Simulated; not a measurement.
# C8U4Mo4, PBE: a self-consistent calculation at fixed positions

Program: an electronic-structure code (development build), plane waves with its own PAW datasets. The cell matches entry 2310550 of the Crystallography Open Database, at 1.048 times its volume per atom.

## Input

Lengths are in Å, energies in eV and positions fractional. Keys for the starting density, mixing and convergence are left out.

```yaml
crystal:
  lattice:
    - [5.713123, 0.0, 0.0]
    - [0.0, 3.2999, 0.0]
    - [0.0, 0.0, 11.152016]
  atoms:
    - { symbol: C, position: [0.153, 0.25, 0.752] }
    - { symbol: C, position: [0.347, 0.75, 0.252] }
    - { symbol: C, position: [0.653, 0.25, 0.748] }
    - { symbol: C, position: [0.847, 0.75, 0.248] }
    - { symbol: C, position: [0.751, 0.25, 0.005] }
    - { symbol: C, position: [0.749, 0.75, 0.505] }
    - { symbol: C, position: [0.251, 0.25, 0.495] }
    - { symbol: C, position: [0.249, 0.75, 0.995] }
    - { symbol: U, position: [0.0819, 0.25, 0.1521] }
    - { symbol: U, position: [0.4181, 0.75, 0.6521] }
    - { symbol: U, position: [0.5819, 0.25, 0.3479] }
    - { symbol: U, position: [0.9181, 0.75, 0.8479] }
    - { symbol: Mo, position: [0.4191, 0.25, 0.8986] }
    - { symbol: Mo, position: [0.0809, 0.75, 0.3986] }
    - { symbol: Mo, position: [0.9191, 0.25, 0.6014] }
    - { symbol: Mo, position: [0.5809, 0.75, 0.1014] }
kpoints:
  mp_grid: { grid: [3, 6, 2], shift: [0.0, 0.0, 0.0] }
magnetization:
  spin_polarized: false
scf:
  occupations: { method: fermi_dirac }
  lower_state_search: "off"
hamiltonian:
  pseudopotentials: { kind: paw }
  xc: pbe
basis:
  ecutwfc: 420
```

## Result

- Free energy: -78198.1042 eV per cell, -4887.3815 eV per atom (its zero depends on the PAW datasets)
- Energy extrapolated to zero smearing: -78197.8313 eV per cell
- Valence electrons: 144
- k-points at the start of the run: 16
- Spin: not polarised

Electrons near each atom are the smooth valence density's integral over a sphere (radii in Å: C 1.06, U 1.40, Mo 1.40). The spheres may overlap, only waves up to 11 Å⁻¹ are summed, and the values aren't ionic charges.

| Atom | Electrons |
|---|---|
| C 1 | 3.95 |
| C 2 | 3.95 |
| C 3 | 3.95 |
| C 4 | 3.95 |
| C 5 | 3.81 |
| C 6 | 3.81 |
| C 7 | 3.81 |
| C 8 | 3.81 |
| U 9 | 11.07 |
| U 10 | 11.07 |
| U 11 | 11.07 |
| U 12 | 11.07 |
| Mo 13 | 12.88 |
| Mo 14 | 12.88 |
| Mo 15 | 12.88 |
| Mo 16 | 12.88 |

Long-wave Fourier components of the smooth valence density, as the integral over the cell of the density times exp(-iG·r), in electrons:

| h k l | d, Å | Re | Im |
|---|---|---|---|
| 0 0 2 | 5.576 | -0.54 | 0.00 |
| 1 0 1 | 5.085 | -11.3 | 0.00 |
| 1 0 -1 | 5.085 | -11.3 | 0.00 |
| 1 0 2 | 3.990 | 4.40 | 0.00 |
| 1 0 -2 | 3.990 | -4.40 | 0.00 |
| 0 1 1 | 3.164 | 9.70 | 0.00 |
| 0 1 -1 | 3.164 | -9.70 | 0.00 |
| 1 0 3 | 3.116 | -10.2 | 0.00 |
| 1 0 -3 | 3.116 | -10.2 | 0.00 |
| 2 0 0 | 2.857 | 13.5 | 0.00 |
| 0 0 4 | 2.788 | -20.5 | 0.00 |
| 1 1 1 | 2.768 | -7.70 | 0.00 |
| 1 1 -1 | 2.768 | -7.70 | 0.00 |
| 1 -1 1 | 2.768 | 7.70 | 0.00 |

This state isn't known to be the ground state.
